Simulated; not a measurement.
# HgSnCu2S4, PBE: a self-consistent calculation at fixed positions

Program: an electronic-structure code (development build), plane waves with its own PAW datasets. The cell matches entry 2312276 of the Crystallography Open Database, at 1.014 times its volume per atom.

## Input

Lengths are in Å, energies in eV and positions fractional. Keys for the starting density, mixing and convergence are left out.

```yaml
crystal:
  lattice:
    - [0.0, 5.605867, 0.0]
    - [5.605867, 0.0, 0.0]
    - [2.802933, 2.802933, -5.455367]
  atoms:
    - { symbol: Hg, position: [0.0, 0.0, 0.0] }
    - { symbol: Sn, position: [0.5, 0.5, 0.0] }
    - { symbol: Cu, position: [0.25, 0.75, 0.5], spin: 1, spin_axis: [0.40176, -0.90068, 0.16542] }
    - { symbol: Cu, position: [0.75, 0.25, 0.5], spin: 1, spin_axis: [-0.8995, -0.43532, -0.03748] }
    - { symbol: S, position: [0.60342, 0.60342, 0.27356] }
    - { symbol: S, position: [0.39658, 0.87698, 0.72644] }
    - { symbol: S, position: [0.12302, 0.12302, 0.27356] }
    - { symbol: S, position: [0.87698, 0.39658, 0.72644] }
kpoints:
  mp_grid: { grid: [4, 4, 4], shift: [0.0, 0.0, 0.5] }
magnetization:
  noncollinear: true
  spin_orbit: false
scf:
  occupations: { method: fermi_dirac, width: 0.0445 }
hamiltonian:
  pseudopotentials: { kind: paw }
  xc: pbe
basis:
  ecutwfc: 420
```

## Result

- Free energy: -36698.5618 eV per cell, -4587.3202 eV per atom (its zero depends on the PAW datasets)
- Energy extrapolated to zero smearing: -36698.5618 eV per cell
- Valence electrons: 96
- k-points at the start of the run: 11
- Spin: spinor wavefunctions, with every site's spin moment under 0.01 μB

Electrons near each atom are the smooth valence density's integral over a sphere (radii in Å: Hg 1.40, Sn 1.40, Cu 1.40, S 1.32). The spheres may overlap, only waves up to 11 Å⁻¹ are summed, and the values aren't ionic charges.

| Atom | Electrons |
|---|---|
| Hg 1 | 18.58 |
| Sn 2 | 12.34 |
| Cu 3 | 18.65 |
| Cu 4 | 18.65 |
| S 5 | 5.42 |
| S 6 | 5.42 |
| S 7 | 5.42 |
| S 8 | 5.42 |

Long-wave Fourier components of the smooth valence density, as its integral over the cell times exp(-iG·r), in electrons:

| h k l | d, Å | Re | Im |
|---|---|---|---|
| 0 0 1 | 5.455 | -8.99 | 0.00 |
| 0 1 0 | 4.986 | 4.83 | 0.00 |
| 0 1 1 | 4.986 | 4.83 | 0.00 |
| 1 0 0 | 4.986 | 4.83 | 0.00 |
| 1 0 1 | 4.986 | 4.83 | 0.00 |
| 1 -1 0 | 3.964 | -7.47 | 0.00 |
| 1 1 1 | 3.964 | -7.47 | 0.00 |
| 1 1 2 | 3.207 | 51.6 | 11.5 |
| 1 -1 1 | 3.207 | 51.6 | -11.5 |
| 1 -1 -1 | 3.207 | 51.6 | 11.5 |
| 1 1 0 | 3.207 | 51.6 | -11.5 |
| 0 1 2 | 3.051 | 5.08 | 0.00 |
| 0 1 -1 | 3.051 | 5.08 | 0.00 |
| 1 0 2 | 3.051 | 5.08 | 0.00 |

This state isn't known to be the ground state.
